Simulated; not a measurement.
# BeCo, PBE0: a self-consistent calculation at fixed positions

Program: an electronic-structure code (development build), plane waves with its own PAW datasets. The cell matches entry 9008806 of the Crystallography Open Database, at 1.048 times its volume per atom.

## Input

Lengths are in Å, energies in eV and positions fractional. Keys for the starting density, mixing and convergence are left out.

```yaml
crystal:
  lattice:
    - [2.647419, 0.0, 0.0]
    - [0.0, 2.647419, 0.0]
    - [0.0, 0.0, 2.647419]
  atoms:
    - { symbol: Be, position: [0.0, 0.0, 0.0], spin: 0.0 }
    - { symbol: Co, position: [0.5, 0.5, 0.5], spin: 3.0 }
kpoints:
  mp_grid: { grid: [7, 7, 7], shift: [0, 0, 0] }
magnetization:
  spin_polarized: true
scf:
  occupations: { method: fermi_dirac, width: 0.0782 }
hamiltonian:
  pseudopotentials: { kind: paw }
  xc: pbe0
basis:
  ecutwfc: 420
```

## Result

- Free energy: -5217.4557 eV per cell, -2608.7278 eV per atom (its zero depends on the PAW datasets)
- Energy extrapolated to zero smearing: -5217.4545 eV per cell
- Valence electrons: 19
- k-points at the start of the run: 20
- Spin: collinear
- Total spin moment of the cell: about 1.2 μB

Electrons near each atom are the smooth valence density's integral over a sphere (radii in Å: Be 1.31, Co 1.39). The spheres may overlap, only waves up to 11 Å⁻¹ are summed, and the values aren't ionic charges. The spin moments are the program's own, from other spheres that don't overlap.

| Atom | Electrons | Spin moment, μB |
|---|---|---|
| Be 1 | 2.38 | -0.10 |
| Co 2 | 17.11 | 1.41 |

Long-wave Fourier components of the smooth valence density, as its integral over the cell times exp(-iG·r), in electrons:

| h k l | d, Å | Re | Im |
|---|---|---|---|
| 0 0 1 | 2.647 | -11.4 | 0.00 |
| 0 1 0 | 2.647 | -11.4 | 0.00 |
| 1 0 0 | 2.647 | -11.3 | 0.00 |
| 0 1 1 | 1.872 | 9.03 | 0.00 |
| 0 1 -1 | 1.872 | 9.03 | 0.00 |
| 1 0 1 | 1.872 | 8.98 | 0.00 |
| 1 0 -1 | 1.872 | 8.98 | 0.00 |
| 1 1 0 | 1.872 | 8.98 | 0.00 |
| 1 -1 0 | 1.872 | 8.98 | 0.00 |
| 1 1 1 | 1.528 | -7.34 | 0.00 |
| 1 1 -1 | 1.528 | -7.34 | 0.00 |
| 1 -1 1 | 1.528 | -7.34 | 0.00 |
| 1 -1 -1 | 1.528 | -7.34 | 0.00 |
| 0 0 2 | 1.324 | 6.02 | 0.00 |

This state isn't known to be the ground state.
